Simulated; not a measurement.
# RuCl2, PBEsol with spin-orbit coupling: a self-consistent calculation at fixed positions

Program: an electronic-structure code (development build), plane waves with its own PAW datasets. The cell is a known structure type with other elements put in, at an estimated volume. It was generated, and needn't be a real material.

## Input

Lengths are in Å, energies in eV and positions fractional. Keys for the starting density, mixing and convergence are left out.

```yaml
crystal:
  lattice:
    - [1.81505287, 3.14376235, 0.0]
    - [-1.81505287, 3.14376235, 0.0]
    - [0.0, 0.0, 5.80715536]
  atoms:
    - { symbol: Ru, position: [0.0, 0.0, 0.0], spin: 2, spin_axis: [0.0, 0.0, 1.0] }
    - { symbol: Cl, position: [0.33333, 0.33334, 0.239] }
    - { symbol: Cl, position: [0.66667, 0.66666, 0.761] }
kpoints:
  mp_grid: { grid: [6, 6, 3], shift: [0.0, 0.0, 0.5] }
magnetization:
  noncollinear: true
  spin_orbit: true
scf:
  occupations: { method: fermi_dirac }
hamiltonian:
  pseudopotentials: { kind: paw_fr }
  xc: pbesol
basis:
  ecutwfc: 420
```

## Result

- Free energy: -7940.0845 eV per cell, -2646.6948 eV per atom (its zero depends on the PAW datasets)
- Energy extrapolated to zero smearing: -7940.0761 eV per cell
- Valence electrons: 30
- k-points at the start of the run: 17
- Spin: spinor wavefunctions, with every site's spin moment under 0.01 μB

Electrons near each atom are the smooth valence density's integral over a sphere (radii in Å: Ru 1.40, Cl 1.28). The spheres may overlap, only waves up to 11 Å⁻¹ are summed, and the values aren't ionic charges.

| Atom | Electrons |
|---|---|
| Ru 1 | 14.90 |
| Cl 2 | 6.18 |
| Cl 3 | 6.18 |

Long-wave Fourier components of the smooth valence density, as its integral over the cell times exp(-iG·r), in electrons:

| h k l | d, Å | Re | Im |
|---|---|---|---|
| 0 0 1 | 5.807 | 14.5 | 0.00 |
| 0 1 0 | 3.144 | 6.37 | 0.00 |
| 1 0 0 | 3.144 | 6.37 | 0.00 |
| 1 1 0 | 3.144 | 6.37 | 0.00 |
| 0 0 2 | 2.904 | 2.93 | 0.00 |
| 0 1 1 | 2.765 | 3.46 | 0.00 |
| 0 1 -1 | 2.765 | 13.9 | 0.00 |
| 1 0 1 | 2.765 | 3.46 | 0.00 |
| 1 0 -1 | 2.765 | 13.9 | 0.00 |
| 1 1 1 | 2.765 | 13.9 | 0.00 |
| 1 1 -1 | 2.765 | 3.46 | 0.00 |
| 0 1 2 | 2.133 | 7.70 | 0.00 |
| 0 1 -2 | 2.133 | 8.44 | 0.00 |
| 1 0 2 | 2.133 | 7.70 | 0.00 |

This state isn't known to be the ground state.
